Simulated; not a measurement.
# Tm2Te2, PBE +U: a self-consistent calculation at fixed positions

Program: an electronic-structure code (development build), plane waves with its own PAW datasets. The cell is a known structure type with other elements put in, at an estimated volume. It was generated, and needn't be a real material.

## Input

Lengths are in Å, energies in eV and positions fractional. Keys for the starting density, mixing and convergence are left out.

```yaml
crystal:
  lattice:
    - [6.40985796, 3.20492898, 3.20492898]
    - [3.20492898, 6.40985796, 3.20492898]
    - [3.20492898, 3.20492898, 6.40985796]
  atoms:
    - { symbol: Tm, position: [0.0, 0.0, 0.0], spin: 1.0 }
    - { symbol: Tm, position: [0.5, 0.5, 0.5], spin: 1.0 }
    - { symbol: Te, position: [0.25, 0.25, 0.25] }
    - { symbol: Te, position: [0.75, 0.75, 0.75] }
kpoints:
  mp_grid: { grid: [5, 5, 5], shift: [0.5, 0.5, 0.5] }
magnetization:
  spin_polarized: true
scf:
  occupations: { method: fermi_dirac }
hamiltonian:
  pseudopotentials: { kind: paw }
  xc: pbe
  hubbard:
    projectors: all-electron-ortho-atomic
    sites: [{ species: Tm, l: f, u_eff: 2.52 }]
basis:
  ecutwfc: 420
```

## Result

- Free energy: -39788.7970 eV per cell, -9947.1993 eV per atom (its zero depends on the PAW datasets)
- Energy extrapolated to zero smearing: -39788.7662 eV per cell
- Valence electrons: 78
- k-points at the start of the run: 19
- Spin: collinear
- Total spin moment of the cell: about 2.1 μB

Electrons near each atom are the smooth valence density's integral over a sphere (radii in Å: Tm 1.40, Te 1.40). The spheres may overlap, only waves up to 11 Å⁻¹ are summed, and the values aren't ionic charges. The spin moments are the program's own, from other spheres that don't overlap.

| Atom | Electrons | Spin moment, μB |
|---|---|---|
| Tm 1 | 20.82 | 1.07 |
| Tm 2 | 20.82 | 1.07 |
| Te 3 | 14.27 | 0.00 |
| Te 4 | 14.27 | 0.00 |

Long-wave Fourier components of the smooth valence density, as its integral over the cell times exp(-iG·r), in electrons:

| h k l | d, Å | Re | Im |
|---|---|---|---|
| 1 0 1 | 3.701 | 12.9 | 0.00 |
| 1 1 0 | 3.701 | 12.9 | 0.00 |
| 0 1 1 | 3.701 | 12.9 | 0.00 |
| 2 2 2 | 3.701 | 12.9 | 0.00 |
| 2 1 1 | 3.205 | 52.8 | 0.00 |
| 1 1 2 | 3.205 | 52.8 | 0.00 |
| 1 2 1 | 3.205 | 52.8 | 0.00 |
| 0 1 -1 | 2.266 | 40.2 | 0.00 |
| 1 0 -1 | 2.266 | 40.2 | 0.00 |
| 1 -1 0 | 2.266 | 40.2 | 0.00 |
| 3 2 3 | 2.266 | 40.2 | 0.00 |
| 2 3 3 | 2.266 | 40.2 | 0.00 |
| 3 3 2 | 2.266 | 40.2 | 0.00 |
| 0 0 2 | 1.933 | 11.5 | 0.00 |

This state isn't known to be the ground state. An open f shell has many self-consistent states, and a run often ends in a higher one.
